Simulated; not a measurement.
# Pb2Tl4Zr2S8, r2SCAN: a self-consistent calculation at fixed positions

Program: an electronic-structure code (development build), plane waves with its own PAW datasets. The cell is disordered. It was generated, and needn't be a real material.

## Input

Lengths are in Å, energies in eV and positions fractional. Keys for the starting density, mixing and convergence are left out.

```yaml
crystal:
  lattice:
    - [8.087136, -0.742668, -1.038913]
    - [0.285413, 6.280327, -1.141647]
    - [0.488282, -0.415954, 8.155517]
  atoms:
    - { symbol: Pb, position: [0.962147, 0.344384, 0.432535] }
    - { symbol: Pb, position: [0.584837, 0.217245, 0.524421] }
    - { symbol: Tl, position: [0.468058, 0.04498, 0.835358] }
    - { symbol: Tl, position: [0.144814, 0.747448, 0.817217] }
    - { symbol: Tl, position: [0.899791, 0.05587, 0.694094] }
    - { symbol: Tl, position: [0.748446, 0.799632, 0.334528] }
    - { symbol: Zr, position: [0.137311, 0.348736, 0.025791] }
    - { symbol: Zr, position: [0.333807, 0.595579, 0.455624] }
    - { symbol: S, position: [0.51646, 0.487203, 0.128147] }
    - { symbol: S, position: [0.22149, 0.142976, 0.595199] }
    - { symbol: S, position: [0.084476, 0.803257, 0.252318] }
    - { symbol: S, position: [0.732911, 0.801014, 0.973609] }
    - { symbol: S, position: [0.752587, 0.631962, 0.64748] }
    - { symbol: S, position: [0.733111, 0.194693, 0.1456] }
    - { symbol: S, position: [0.469082, 0.584911, 0.816418] }
    - { symbol: S, position: [0.724324, 0.384512, 0.894349] }
kpoints:
  mp_grid: { grid: [3, 3, 3], shift: [0.5, 0.0, 0.5] }
magnetization:
  spin_polarized: false
scf:
  occupations: { method: fermi_dirac }
  lower_state_search: "off"
hamiltonian:
  pseudopotentials: { kind: paw }
  xc: r2scan
basis:
  ecutwfc: 500
```

## Result

- Free energy: -85307.0911 eV per cell, -5331.6932 eV per atom (its zero depends on the PAW datasets)
- Energy extrapolated to zero smearing: -85306.8993 eV per cell
- Valence electrons: 152
- k-points at the start of the run: 14
- Spin: not polarised

Electrons near each atom are the smooth valence density's integral over a sphere (radii in Å: Pb 1.40, Tl 1.40, Zr 1.40, S 1.32). The spheres may overlap, only waves up to 11 Å⁻¹ are summed, and the values aren't ionic charges.

| Atom | Electrons |
|---|---|
| Pb 1 | 11.94 |
| Pb 2 | 11.94 |
| Tl 3 | 11.26 |
| Tl 4 | 11.23 |
| Tl 5 | 11.31 |
| Tl 6 | 11.25 |
| Zr 7 | 9.56 |
| Zr 8 | 9.60 |
| S 9 | 5.12 |
| S 10 | 5.15 |
| S 11 | 5.07 |
| S 12 | 5.09 |
| S 13 | 5.18 |
| S 14 | 5.10 |
| S 15 | 5.18 |
| S 16 | 5.17 |

Long-wave Fourier components of the smooth valence density, as its integral over the cell times exp(-iG·r), in electrons:

| h k l | d, Å | Re | Im |
|---|---|---|---|
| 1 0 0 | 8.165 | 1.14 | 12.0 |
| 0 0 1 | 7.951 | -11.9 | 16.6 |
| 0 1 0 | 6.221 | -2.11 | -5.65 |
| 1 0 -1 | 5.906 | -10.3 | -1.91 |
| 0 1 -1 | 5.550 | -2.27 | -8.00 |
| 1 0 1 | 5.508 | 4.26 | -12.2 |
| 1 -1 0 | 5.040 | -4.08 | 9.08 |
| 1 1 0 | 4.861 | 5.57 | 11.1 |
| 1 1 -1 | 4.623 | -6.50 | -8.84 |
| 1 -1 1 | 4.558 | 11.6 | -11.6 |
| 0 1 1 | 4.434 | 1.92 | 20.1 |
| 2 0 0 | 4.083 | -1.36 | -8.47 |
| 1 -1 -1 | 4.009 | -8.94 | 3.21 |
| 0 0 2 | 3.975 | 4.80 | 15.3 |

This state isn't known to be the ground state.
